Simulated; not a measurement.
# Sc2Ce2Si2, PBE: a self-consistent calculation at fixed positions

Program: an electronic-structure code (development build), plane waves with its own PAW datasets. The cell matches entry 9008356 of the Crystallography Open Database, at 1.020 times its volume per atom.

## Input

Lengths are in Å, energies in eV and positions fractional. Keys for the starting density, mixing and convergence are left out.

```yaml
crystal:
  lattice:
    - [0.0, 4.323231, 0.0]
    - [4.323231, 0.0, 0.0]
    - [2.161615, 2.161615, -7.94186]
  atoms:
    - { symbol: Sc, position: [0.5, 0.0, 0.0] }
    - { symbol: Sc, position: [0.0, 0.5, 0.0] }
    - { symbol: Ce, position: [0.326, 0.326, 0.348] }
    - { symbol: Ce, position: [0.674, 0.674, 0.652] }
    - { symbol: Si, position: [0.124, 0.124, 0.752] }
    - { symbol: Si, position: [0.876, 0.876, 0.248] }
kpoints:
  mp_grid: { grid: [4, 4, 3], shift: [0.0, 0.0, 0.0] }
magnetization:
  spin_polarized: false
scf:
  occupations: { method: fermi_dirac }
  lower_state_search: "off"
hamiltonian:
  pseudopotentials: { kind: paw }
  xc: pbe
basis:
  ecutwfc: 420
```

## Result

- Free energy: -18697.8093 eV per cell, -3116.3015 eV per atom (its zero depends on the PAW datasets)
- Energy extrapolated to zero smearing: -18697.5072 eV per cell
- Valence electrons: 54
- k-points at the start of the run: 17
- Spin: not polarised

Electrons near each atom are the smooth valence density's integral over a sphere (radii in Å: Sc 1.40, Ce 1.40, Si 1.40). The spheres may overlap, only waves up to 11 Å⁻¹ are summed, and the values aren't ionic charges.

| Atom | Electrons |
|---|---|
| Sc 1 | 9.56 |
| Sc 2 | 9.56 |
| Ce 3 | 9.29 |
| Ce 4 | 9.29 |
| Si 5 | 3.28 |
| Si 6 | 3.28 |

Long-wave Fourier components of the smooth valence density, as its integral over the cell times exp(-iG·r), in electrons:

| h k l | d, Å | Re | Im |
|---|---|---|---|
| 0 0 1 | 7.942 | 8.19 | 0.00 |
| 0 1 0 | 4.171 | -3.42 | 0.00 |
| 0 1 1 | 4.171 | -3.42 | 0.00 |
| 1 0 0 | 4.171 | -3.42 | 0.00 |
| 1 0 1 | 4.171 | -3.42 | 0.00 |
| 0 0 2 | 3.971 | 6.89 | 0.00 |
| 0 1 2 | 3.349 | 8.57 | 0.00 |
| 0 1 -1 | 3.349 | 8.57 | 0.00 |
| 1 0 2 | 3.349 | 8.57 | 0.00 |
| 1 0 -1 | 3.349 | 8.57 | 0.00 |
| 1 1 1 | 3.057 | -1.09 | 0.00 |
| 1 -1 0 | 3.057 | -1.09 | 0.00 |
| 1 1 0 | 2.853 | -16.7 | 0.00 |
| 1 1 2 | 2.853 | -16.7 | 0.00 |

This state isn't known to be the ground state.
